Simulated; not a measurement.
# N2Cd4, a composed functional: a self-consistent calculation at fixed positions

Program: an electronic-structure code (development build), plane waves with its own PAW datasets. The cell is disordered. It was generated, and needn't be a real material.

## Input

Lengths are in Å, energies in eV and positions fractional. Keys for the starting density, mixing and convergence are left out.

```yaml
crystal:
  lattice:
    - [7.698742, -0.419405, 0.222842]
    - [0.25811, 4.81947, -1.470233]
    - [0.251827, -0.1516, 6.302439]
  atoms:
    - { symbol: "N", position: [0.24229, 0.726473, 0.338432] }
    - { symbol: "N", position: [0.52964, 0.870642, 0.003968] }
    - { symbol: Cd, position: [0.403517, 0.367135, 0.608442] }
    - { symbol: Cd, position: [0.798204, 0.808905, 0.330859] }
    - { symbol: Cd, position: [0.924245, 0.474311, 0.732019] }
    - { symbol: Cd, position: [0.152298, 0.111912, 0.05261] }
kpoints:
  mp_grid: { grid: [3, 4, 3], shift: [0.0, 0.0, 0.5] }
magnetization:
  spin_polarized: false
scf:
  occupations: { method: fermi_dirac, width: 0.1371 }
  lower_state_search: "off"
hamiltonian:
  pseudopotentials: { kind: paw }
  xc: { exchange: r2scan, correlation: pbesol }
basis:
  ecutwfc: 500
```

## Result

- Free energy: -33864.1067 eV per cell, -5644.0178 eV per atom (its zero depends on the PAW datasets)
- Energy extrapolated to zero smearing: -33863.9046 eV per cell
- Valence electrons: 90
- k-points at the start of the run: 19
- Spin: not polarised

Electrons near each atom are the smooth valence density's integral over a sphere (radii in Å: N 1.02, Cd 1.40). The spheres may overlap, only waves up to 11 Å⁻¹ are summed, and the values aren't ionic charges.

| Atom | Electrons |
|---|---|
| N 1 | 4.15 |
| N 2 | 4.14 |
| Cd 3 | 18.37 |
| Cd 4 | 18.44 |
| Cd 5 | 18.49 |
| Cd 6 | 18.39 |

Long-wave Fourier components of the smooth valence density, as its integral over the cell times exp(-iG·r), in electrons:

| h k l | d, Å | Re | Im |
|---|---|---|---|
| 1 0 0 | 7.694 | 12.9 | -3.47 |
| 0 0 1 | 5.979 | -5.38 | 3.47 |
| 1 0 1 | 4.892 | 15.4 | -12.5 |
| 0 1 0 | 4.793 | -6.58 | -2.72 |
| 1 0 -1 | 4.567 | 6.91 | -9.47 |
| 0 1 -1 | 4.485 | -1.37 | 24.8 |
| 1 1 0 | 4.093 | -23.7 | -1.22 |
| 1 -1 0 | 4.044 | 25.0 | -7.44 |
| 1 -1 1 | 3.945 | 3.61 | -17.9 |
| 2 0 0 | 3.847 | -3.66 | 19.4 |
| 1 1 -1 | 3.808 | -4.40 | -29.2 |
| 2 0 1 | 3.345 | -16.1 | -3.46 |
| 0 1 1 | 3.274 | 39.8 | -33.6 |
| 2 0 -1 | 3.136 | 18.5 | -53.9 |

This state isn't known to be the ground state.
